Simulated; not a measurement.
# AuCl5Cu, r2SCAN: a self-consistent calculation at fixed positions

Program: an electronic-structure code (development build), plane waves with its own PAW datasets. The cell is a known structure type with other elements put in, at an estimated volume. It was generated, and needn't be a real material.

## Input

Lengths are in Å, energies in eV and positions fractional. Keys for the starting density, mixing and convergence are left out.

```yaml
crystal:
  lattice:
    - [6.83386013, 0.0, 0.0]
    - [0.03968761, 6.14615324, 0.0]
    - [-0.69770557, -1.37919053, 4.30713412]
  atoms:
    - { symbol: Au, position: [0.0, 0.0, 0.0] }
    - { symbol: Cl, position: [0.1389, 0.2717, 0.8031] }
    - { symbol: Cl, position: [0.8611, 0.7283, 0.1969] }
    - { symbol: Cl, position: [0.5, 0.5, 0.5] }
    - { symbol: Cl, position: [0.686, 0.1416, 0.8871] }
    - { symbol: Cl, position: [0.314, 0.8584, 0.1129] }
    - { symbol: Cu, position: [0.5, 0.5, 0.0] }
kpoints:
  mp_grid: { grid: [3, 3, 4], shift: [0.5, 0.5, 0.5] }
magnetization:
  spin_polarized: false
scf:
  occupations: { method: fermi_dirac }
  lower_state_search: "off"
hamiltonian:
  pseudopotentials: { kind: paw }
  xc: r2scan
basis:
  ecutwfc: 500
```

## Result

- Free energy: -25215.3932 eV per cell, -3602.1990 eV per atom (its zero depends on the PAW datasets)
- Energy extrapolated to zero smearing: -25215.3452 eV per cell
- Valence electrons: 73
- k-points at the start of the run: 18
- Spin: not polarised

Electrons near each atom are the smooth valence density's integral over a sphere (radii in Å: Au 1.40, Cl 1.28, Cu 1.40). The spheres may overlap, only waves up to 11 Å⁻¹ are summed, and the values aren't ionic charges.

| Atom | Electrons |
|---|---|
| Au 1 | 17.77 |
| Cl 2 | 6.14 |
| Cl 3 | 6.14 |
| Cl 4 | 6.22 |
| Cl 5 | 6.18 |
| Cl 6 | 6.18 |
| Cu 7 | 18.22 |

Long-wave Fourier components of the smooth valence density, as its integral over the cell times exp(-iG·r), in electrons:

| h k l | d, Å | Re | Im |
|---|---|---|---|
| 1 0 0 | 6.748 | -3.83 | 0.00 |
| 0 1 0 | 5.853 | -1.08 | 0.00 |
| 1 -1 0 | 4.517 | 33.5 | 0.00 |
| 1 1 0 | 4.332 | 32.1 | 0.00 |
| 0 0 1 | 4.307 | 36.6 | 0.00 |
| 0 1 -1 | 4.120 | -6.66 | 0.00 |
| 1 0 -1 | 3.922 | 0.84 | 0.00 |
| 1 1 -1 | 3.724 | 25.8 | 0.00 |
| 1 0 1 | 3.396 | 1.97 | 0.00 |
| 2 0 0 | 3.374 | 24.8 | 0.00 |
| 1 -1 1 | 3.341 | 12.7 | 0.00 |
| 0 1 1 | 3.053 | 13.8 | 0.00 |
| 2 -1 0 | 2.978 | 1.35 | 0.00 |
| 1 -1 -1 | 2.933 | 24.6 | 0.00 |

This state isn't known to be the ground state.
